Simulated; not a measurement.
# Ag2Dy, PBE: a self-consistent calculation at fixed positions

Program: an electronic-structure code (development build), plane waves with its own PAW datasets. The cell is a crystal's, with a point defect. It was generated, and needn't be a real material.

## Input

Lengths are in Å, energies in eV and positions fractional. Keys for the starting density, mixing and convergence are left out.

```yaml
crystal:
  lattice:
    - [6.987888, 0.099048, -0.015672]
    - [0.049524, 3.617904, 0.062007]
    - [-0.007836, 0.062007, 3.723977]
  atoms:
    - { symbol: Ag, position: [0.995187, 0.98459, 0.969962] }
    - { symbol: Ag, position: [0.506709, 0.008295, 0.988484] }
    - { symbol: Dy, position: [0.238668, 0.538866, 0.5083] }
kpoints:
  mp_grid: { grid: [3, 5, 5], shift: [0.0, 0.5, 0.0] }
magnetization:
  spin_polarized: false
scf:
  occupations: { method: fermi_dirac }
  lower_state_search: "off"
hamiltonian:
  pseudopotentials: { kind: paw }
  xc: pbe
basis:
  ecutwfc: 420
```

## Result

- Free energy: -25782.5578 eV per cell, -8594.1859 eV per atom (its zero depends on the PAW datasets)
- Energy extrapolated to zero smearing: -25782.1344 eV per cell
- Valence electrons: 58
- k-points at the start of the run: 38
- Spin: not polarised

Electrons near each atom are the smooth valence density's integral over a sphere (radii in Å: Ag 1.40, Dy 1.40). The spheres may overlap, only waves up to 11 Å⁻¹ are summed, and the values aren't ionic charges.

| Atom | Electrons |
|---|---|
| Ag 1 | 17.98 |
| Ag 2 | 17.94 |
| Dy 3 | 17.85 |

Long-wave Fourier components of the smooth valence density, as its integral over the cell times exp(-iG·r), in electrons:

| h k l | d, Å | Re | Im |
|---|---|---|---|
| 1 0 0 | 6.986 | 1.28 | -16.6 |
| 0 0 1 | 3.722 | 14.2 | 4.52 |
| 0 1 0 | 3.615 | 14.5 | 4.08 |
| 2 0 0 | 3.493 | 13.9 | -2.33 |
| 1 0 -1 | 3.292 | -1.76 | 12.6 |
| 1 0 1 | 3.278 | -0.55 | 15.8 |
| 1 1 0 | 3.248 | 2.25 | 16.0 |
| 1 -1 0 | 3.175 | -4.12 | 11.3 |
| 0 1 1 | 2.639 | 33.3 | 0.08 |
| 2 0 -1 | 2.554 | 32.9 | -0.97 |
| 0 1 -1 | 2.551 | 32.9 | -4.52 |
| 2 1 0 | 2.548 | 33.0 | -0.91 |
| 2 0 1 | 2.541 | 32.8 | 3.60 |
| 1 1 1 | 2.482 | -2.99 | -7.18 |

This state isn't known to be the ground state.
